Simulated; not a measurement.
# As2CaZn2, PBE: a self-consistent calculation at fixed positions

Program: an electronic-structure code (development build), plane waves with its own PAW datasets. The cell matches entry 7221219 of the Crystallography Open Database, at 1.000 times its volume per atom.

## Input

Lengths are in Å, energies in eV and positions fractional. Keys for the starting density, mixing and convergence are left out.

```yaml
crystal:
  lattice:
    - [4.161857, 0.0, 0.0]
    - [-2.080928, 3.604276, 0.0]
    - [0.0, 0.0, 7.009759]
  atoms:
    - { symbol: As, position: [0.3333, 0.6667, 0.2583] }
    - { symbol: As, position: [0.6667, 0.3333, 0.7417] }
    - { symbol: Ca, position: [0.0, 0.0, 0.0] }
    - { symbol: Zn, position: [0.3333, 0.6667, 0.6303] }
    - { symbol: Zn, position: [0.6667, 0.3333, 0.3697] }
kpoints:
  mp_grid: { grid: [5, 5, 3], shift: [0.0, 0.0, 0.5] }
magnetization:
  spin_polarized: false
scf:
  occupations: { method: fermi_dirac, width: 0.0148 }
  lower_state_search: "off"
hamiltonian:
  pseudopotentials: { kind: paw }
  xc: pbe
basis:
  ecutwfc: 420
```

## Result

- Free energy: -18170.4501 eV per cell, -3634.0900 eV per atom (its zero depends on the PAW datasets)
- Energy extrapolated to zero smearing: -18170.4501 eV per cell
- Valence electrons: 64
- k-points at the start of the run: 24
- Spin: not polarised

Electrons near each atom are the smooth valence density's integral over a sphere (radii in Å: As 1.40, Ca 1.40, Zn 1.40). The spheres may overlap, only waves up to 11 Å⁻¹ are summed, and the values aren't ionic charges.

| Atom | Electrons |
|---|---|
| As 1 | 14.30 |
| As 2 | 14.30 |
| Ca 3 | 8.45 |
| Zn 4 | 11.31 |
| Zn 5 | 11.31 |

Long-wave Fourier components of the smooth valence density, as its integral over the cell times exp(-iG·r), in electrons:

| h k l | d, Å | Re | Im |
|---|---|---|---|
| 0 0 1 | 7.010 | -7.89 | 0.00 |
| 0 1 0 | 3.604 | -14.1 | 0.00 |
| 1 0 0 | 3.604 | -14.1 | 0.00 |
| 1 -1 0 | 3.604 | -14.1 | 0.00 |
| 0 0 2 | 3.505 | -17.0 | 0.00 |
| 0 1 1 | 3.205 | 19.6 | 0.00 |
| 0 1 -1 | 3.205 | 5.14 | 0.00 |
| 1 0 1 | 3.205 | 5.14 | 0.00 |
| 1 0 -1 | 3.205 | 19.6 | 0.00 |
| 1 -1 1 | 3.205 | 19.6 | 0.00 |
| 1 -1 -1 | 3.205 | 5.15 | 0.00 |
| 0 1 2 | 2.513 | 25.6 | 0.00 |
| 0 1 -2 | 2.513 | 2.56 | 0.00 |
| 1 0 2 | 2.513 | 2.56 | 0.00 |

This state isn't known to be the ground state.
